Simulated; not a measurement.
# P2Sr2Ag2, r2SCAN with spin-orbit coupling: a self-consistent calculation at fixed positions

Program: an electronic-structure code (development build), plane waves with its own PAW datasets. The cell is strained, with displaced atoms. It was generated, and needn't be a real material.

## Input

Lengths are in Å, energies in eV and positions fractional. Keys for the starting density, mixing and convergence are left out.

```yaml
crystal:
  lattice:
    - [4.316777, -0.01551, 0.026798]
    - [-2.17182, 3.723501, -0.025951]
    - [0.050023, -0.027054, 7.993701]
  atoms:
    - { symbol: P, position: [0.348814, 0.673092, 0.255755] }
    - { symbol: P, position: [0.624286, 0.308483, 0.760048] }
    - { symbol: Sr, position: [0.98716, 0.014063, 0.021625] }
    - { symbol: Sr, position: [0.993538, 0.996155, 0.488577] }
    - { symbol: Ag, position: [0.263085, 0.626591, 0.750433] }
    - { symbol: Ag, position: [0.677079, 0.351952, 0.253951] }
kpoints:
  mp_grid: { grid: [5, 5, 3], shift: [0.5, 0.5, 0.0] }
magnetization:
  noncollinear: true
  spin_orbit: true
scf:
  occupations: { method: fermi_dirac }
hamiltonian:
  pseudopotentials: { kind: paw_fr }
  xc: r2scan
basis:
  ecutwfc: 500
```

## Result

- Free energy: -23816.7157 eV per cell, -3969.4526 eV per atom (its zero depends on the PAW datasets)
- Energy extrapolated to zero smearing: -23816.7136 eV per cell
- Valence electrons: 68
- k-points at the start of the run: 38
- Spin: spinor wavefunctions, with every site's spin moment under 0.01 μB

Electrons near each atom are the smooth valence density's integral over a sphere (radii in Å: P 1.39, Sr 1.40, Ag 1.40). The spheres may overlap, only waves up to 11 Å⁻¹ are summed, and the values aren't ionic charges.

| Atom | Electrons |
|---|---|
| P 1 | 4.74 |
| P 2 | 4.64 |
| Sr 3 | 8.10 |
| Sr 4 | 8.09 |
| Ag 5 | 18.31 |
| Ag 6 | 18.36 |

Long-wave Fourier components of the smooth valence density, as the integral over the cell of the density times exp(-iG·r), in electrons:

| h k l | d, Å | Re | Im |
|---|---|---|---|
| 0 0 1 | 7.993 | -0.33 | -1.74 |
| 0 0 2 | 3.997 | -23.6 | 0.63 |
| 1 -1 0 | 3.744 | -6.83 | -0.90 |
| 1 0 0 | 3.721 | 0.46 | -1.06 |
| 0 1 0 | 3.716 | -9.41 | -1.75 |
| 1 -1 1 | 3.409 | -18.2 | -2.80 |
| 1 0 1 | 3.383 | 22.5 | 3.60 |
| 0 1 -1 | 3.378 | 16.6 | 1.73 |
| 1 -1 -1 | 3.372 | 18.1 | 4.60 |
| 1 0 -1 | 3.364 | -22.3 | -3.50 |
| 0 1 1 | 3.361 | -16.4 | -2.74 |
| 1 -1 2 | 2.752 | 23.1 | 1.37 |
| 1 0 2 | 2.733 | 15.5 | 0.88 |
| 0 1 -2 | 2.730 | 24.0 | 1.82 |

This state isn't known to be the ground state.
